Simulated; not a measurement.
# I8Sn2Pd, LDA with spin-orbit coupling: a self-consistent calculation at fixed positions

Program: an electronic-structure code (development build), plane waves with its own PAW datasets. The cell is a known structure type with other elements put in, then strained and with its atoms displaced. It was generated, and needn't be a real material.

## Input

Lengths are in Å, energies in eV and positions fractional. Keys for the starting density, mixing and convergence are left out.

```yaml
crystal:
  lattice:
    - [6.718669, 4.132571, 0.027085]
    - [6.755887, -4.192261, -0.034927]
    - [0.705582, -0.058068, -7.307925]
  atoms:
    - { symbol: I, position: [0.167731, 0.132578, 0.367874] }
    - { symbol: I, position: [0.852599, 0.820129, 0.645119] }
    - { symbol: I, position: [0.35543, 0.8868, 0.875468] }
    - { symbol: I, position: [0.088457, 0.656287, 0.14367] }
    - { symbol: I, position: [0.684497, 0.083941, 0.168319] }
    - { symbol: I, position: [0.866664, 0.322978, 0.847353] }
    - { symbol: I, position: [0.398853, 0.389081, 0.721481] }
    - { symbol: I, position: [0.62836, 0.623941, 0.316522] }
    - { symbol: Sn, position: [0.256323, 0.185749, 0.637511] }
    - { symbol: Sn, position: [0.806061, 0.803464, 0.350396] }
    - { symbol: Pd, position: [0.989268, 0.978825, 0.997125] }
kpoints:
  mp_grid: { grid: [3, 3, 3], shift: [0.5, 0.5, 0.0] }
magnetization:
  noncollinear: true
  spin_orbit: true
scf:
  occupations: { method: fermi_dirac, width: 0.0915 }
hamiltonian:
  pseudopotentials: { kind: paw_fr }
  xc: lda
basis:
  ecutwfc: 420
```

## Result

- Free energy: -77475.5278 eV per cell, -7043.2298 eV per atom (its zero depends on the PAW datasets)
- Energy extrapolated to zero smearing: -77475.4575 eV per cell
- Valence electrons: 182
- k-points at the start of the run: 14
- Spin: spinor wavefunctions, with every site's spin moment under 0.01 μB

Electrons near each atom are the smooth valence density's integral over a sphere (radii in Å: I 1.40, Sn 1.40, Pd 1.40). The spheres may overlap, only waves up to 11 Å⁻¹ are summed, and the values aren't ionic charges.

| Atom | Electrons |
|---|---|
| I 1 | 15.30 |
| I 2 | 15.36 |
| I 3 | 15.14 |
| I 4 | 15.30 |
| I 5 | 15.42 |
| I 6 | 15.11 |
| I 7 | 15.16 |
| I 8 | 15.22 |
| Sn 9 | 12.68 |
| Sn 10 | 13.20 |
| Pd 11 | 17.57 |

Long-wave Fourier components of the smooth valence density, as its integral over the cell times exp(-iG·r), in electrons:

| h k l | d, Å | Re | Im |
|---|---|---|---|
| 0 0 1 | 7.307 | 9.28 | -0.33 |
| 0 1 0 | 7.096 | 29.0 | 7.17 |
| 1 0 0 | 7.049 | 21.8 | 6.53 |
| 1 1 0 | 6.706 | -5.49 | 6.01 |
| 0 1 1 | 5.261 | 34.9 | -2.75 |
| 1 1 1 | 5.197 | 43.8 | 8.67 |
| 1 0 1 | 5.173 | 34.6 | -5.96 |
| 1 0 -1 | 4.979 | -7.55 | 7.28 |
| 0 1 -1 | 4.936 | -11.8 | 7.25 |
| 1 1 -1 | 4.719 | 29.5 | -0.31 |
| 1 -1 0 | 4.162 | 37.1 | -8.69 |
| 1 2 0 | 3.951 | -17.7 | -6.64 |
| 2 1 0 | 3.926 | -12.6 | 14.4 |
| 0 0 2 | 3.654 | -26.6 | 6.29 |

This state isn't known to be the ground state.
